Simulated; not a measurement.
# Sb5KYb, PBE: a self-consistent calculation at fixed positions

Program: an electronic-structure code (development build), plane waves with its own PAW datasets. The cell is a known structure type with other elements put in, then strained and with its atoms displaced. It was generated, and needn't be a real material.

## Input

Lengths are in Å, energies in eV and positions fractional. Keys for the starting density, mixing and convergence are left out.

```yaml
crystal:
  lattice:
    - [4.803462, -0.058021, -0.050645]
    - [-0.058021, 4.749463, -0.010914]
    - [-0.081149, -0.017488, 7.651236]
  atoms:
    - { symbol: Sb, position: [0.478141, 0.517461, 0.005159] }
    - { symbol: K, position: [0.985837, 0.983363, 0.50961] }
    - { symbol: Sb, position: [0.486226, 0.008872, 0.260608] }
    - { symbol: Sb, position: [0.953573, 0.459653, 0.286649] }
    - { symbol: Sb, position: [0.477447, 0.025813, 0.693811] }
    - { symbol: Sb, position: [0.958253, 0.548144, 0.713383] }
    - { symbol: Yb, position: [0.006838, 0.937053, 0.013266] }
kpoints:
  mp_grid: { grid: [4, 4, 3], shift: [0.5, 0.0, 0.5] }
magnetization:
  spin_polarized: false
scf:
  occupations: { method: fermi_dirac }
  lower_state_search: "off"
hamiltonian:
  pseudopotentials: { kind: paw }
  xc: pbe
basis:
  ecutwfc: 420
```

## Result

- Free energy: -47753.2175 eV per cell, -6821.8882 eV per atom (its zero depends on the PAW datasets)
- Energy extrapolated to zero smearing: -47753.1361 eV per cell
- Valence electrons: 108
- k-points at the start of the run: 24
- Spin: not polarised

Electrons near each atom are the smooth valence density's integral over a sphere (radii in Å: Sb 1.40, K 1.40, Yb 1.40). The spheres may overlap, only waves up to 11 Å⁻¹ are summed, and the values aren't ionic charges.

| Atom | Electrons |
|---|---|
| Sb 1 | 13.09 |
| K 2 | 8.35 |
| Sb 3 | 13.16 |
| Sb 4 | 13.14 |
| Sb 5 | 13.09 |
| Sb 6 | 13.13 |
| Yb 7 | 22.16 |

Long-wave Fourier components of the smooth valence density, as its integral over the cell times exp(-iG·r), in electrons:

| h k l | d, Å | Re | Im |
|---|---|---|---|
| 0 0 1 | 7.650 | 15.9 | -2.61 |
| 1 0 0 | 4.802 | 14.6 | 1.89 |
| 0 1 0 | 4.748 | 14.4 | 7.80 |
| 1 0 -1 | 4.106 | 0.87 | -3.60 |
| 0 1 -1 | 4.043 | 4.91 | 9.80 |
| 1 0 1 | 4.029 | 2.23 | -3.75 |
| 0 1 1 | 4.025 | -3.41 | 7.04 |
| 0 0 2 | 3.825 | -2.51 | -9.96 |
| 1 -1 0 | 3.418 | -6.08 | -15.2 |
| 1 1 0 | 3.336 | -5.80 | 2.65 |
| 1 -1 -1 | 3.134 | 21.1 | -3.64 |
| 1 -1 1 | 3.107 | 31.4 | -1.66 |
| 1 1 -1 | 3.078 | 32.1 | 7.98 |
| 1 1 1 | 3.038 | 21.9 | 3.94 |

This state isn't known to be the ground state.
